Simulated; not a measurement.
# ZrSrO3, RPBE: a self-consistent calculation at fixed positions

Program: an electronic-structure code (development build), plane waves with its own PAW datasets. The cell matches entry 1521389 of the Crystallography Open Database, at 0.972 times its volume per atom.

## Input

Lengths are in Å, energies in eV and positions fractional. Keys for the starting density, mixing and convergence are left out.

```yaml
crystal:
  lattice:
    - [4.11176049, 0.0, 0.0]
    - [0.0, 4.11176049, 0.0]
    - [0.0, 0.0, 4.11176049]
  atoms:
    - { symbol: Zr, position: [0.0, 0.0, 0.0] }
    - { symbol: Sr, position: [0.5, 0.5, 0.5] }
    - { symbol: O, position: [0.5, 0.0, 0.0] }
    - { symbol: O, position: [0.0, 0.5, 0.0] }
    - { symbol: O, position: [0.0, 0.0, 0.5] }
kpoints:
  mp_grid: { grid: [5, 5, 5], shift: [0.0, 0.0, 0.0] }
magnetization:
  spin_polarized: false
scf:
  occupations: { method: cold, width: 0.0368 }
  lower_state_search: "off"
hamiltonian:
  pseudopotentials: { kind: paw }
  xc: rpbe
basis:
  ecutwfc: 420
```

## Result

- Free energy: -9457.7125 eV per cell, -1891.5425 eV per atom (its zero depends on the PAW datasets)
- Energy extrapolated to zero smearing: -9457.7125 eV per cell
- Valence electrons: 40
- k-points at the start of the run: 10
- Spin: not polarised

Electrons near each atom are the smooth valence density's integral over a sphere (radii in Å: Zr 1.40, Sr 1.40, O 0.95). The spheres may overlap, only waves up to 11 Å⁻¹ are summed, and the values aren't ionic charges.

| Atom | Electrons |
|---|---|
| Zr 1 | 10.69 |
| Sr 2 | 7.98 |
| O 3 | 5.77 |
| O 4 | 5.77 |
| O 5 | 5.77 |

Long-wave Fourier components of the smooth valence density, as its integral over the cell times exp(-iG·r), in electrons:

| h k l | d, Å | Re | Im |
|---|---|---|---|
| 0 0 1 | 4.112 | 6.88 | 0.00 |
| 0 1 0 | 4.112 | 6.88 | 0.00 |
| 1 0 0 | 4.112 | 6.88 | 0.00 |
| 0 1 1 | 2.908 | 5.65 | 0.00 |
| 0 1 -1 | 2.908 | 5.65 | 0.00 |
| 1 0 1 | 2.908 | 5.65 | 0.00 |
| 1 0 -1 | 2.908 | 5.65 | 0.00 |
| 1 1 0 | 2.908 | 5.65 | 0.00 |
| 1 -1 0 | 2.908 | 5.65 | 0.00 |
| 1 1 1 | 2.374 | -10.3 | 0.00 |
| 1 1 -1 | 2.374 | -10.3 | 0.00 |
| 1 -1 1 | 2.374 | -10.3 | 0.00 |
| 1 -1 -1 | 2.374 | -10.3 | 0.00 |
| 0 0 2 | 2.056 | 15.4 | 0.00 |

This state isn't known to be the ground state.
